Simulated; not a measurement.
# CaAl2Ge2, a composed functional: a self-consistent calculation at fixed positions

Program: an electronic-structure code (development build), plane waves with its own PAW datasets. The cell is strained, with displaced atoms. It was generated, and needn't be a real material.

## Input

Lengths are in Å, energies in eV and positions fractional. Keys for the starting density, mixing and convergence are left out.

```yaml
crystal:
  lattice:
    - [3.968009, 0.090722, -0.037235]
    - [-1.905437, 3.618719, 0.101265]
    - [-0.063992, 0.164011, 7.409908]
  atoms:
    - { symbol: Ca, position: [0.02115, 0.009179, 0.987282] }
    - { symbol: Al, position: [0.33223, 0.733095, 0.621206] }
    - { symbol: Al, position: [0.69722, 0.374697, 0.404998] }
    - { symbol: Ge, position: [0.29755, 0.717005, 0.243494] }
    - { symbol: Ge, position: [0.633555, 0.302128, 0.738545] }
kpoints:
  mp_grid: { grid: [3, 3, 2], shift: [0, 0, 0] }
magnetization:
  spin_polarized: false
scf:
  occupations: { method: fermi_dirac }
hamiltonian:
  pseudopotentials: { kind: paw }
  xc:
    exchange: pbe
    correlation: pbe
    exx: { coeff: 0.167, omega: 0.21 }
basis:
  ecutwfc: 420
```

## Result

The hybrid ran on the mesh above. Its free energy and density were then corrected to a 5×5×3 mesh, by adding the change that a PBE run showed between the two meshes.

- Free energy: -11484.8523 eV per cell, -2296.9705 eV per atom (its zero depends on the PAW datasets)
- Valence electrons: 44
- k-points at the start of the run: 10
- Spin: not polarised

Electrons near each atom are the smooth valence density's integral over a sphere (radii in Å: Ca 1.40, Al 1.40, Ge 1.40). The spheres may overlap, only waves up to 11 Å⁻¹ are summed, and the values aren't ionic charges.

| Atom | Electrons |
|---|---|
| Ca 1 | 8.50 |
| Al 2 | 2.16 |
| Al 3 | 2.10 |
| Ge 4 | 13.05 |
| Ge 5 | 13.28 |

Long-wave Fourier components of the smooth valence density, as its integral over the cell times exp(-iG·r), in electrons:

| h k l | d, Å | Re | Im |
|---|---|---|---|
| 0 0 1 | 7.403 | 4.80 | 0.95 |
| 0 0 2 | 3.702 | -14.8 | -1.46 |
| 0 1 0 | 3.659 | 0.03 | 0.19 |
| 1 0 0 | 3.553 | -4.67 | -3.04 |
| 1 -1 0 | 3.422 | -9.08 | -4.80 |
| 0 1 1 | 3.341 | 25.8 | 0.21 |
| 0 1 -1 | 3.222 | -12.4 | 1.18 |
| 1 0 1 | 3.209 | -9.81 | -5.25 |
| 1 0 -1 | 3.198 | 22.9 | 1.62 |
| 1 -1 -1 | 3.152 | -6.70 | -3.55 |
| 1 -1 1 | 3.062 | 19.0 | 4.60 |
| 0 1 2 | 2.663 | 9.53 | 0.57 |
| 1 0 2 | 2.569 | 13.2 | 3.22 |
| 1 -1 -2 | 2.562 | 17.1 | 0.84 |

This state isn't known to be the ground state.
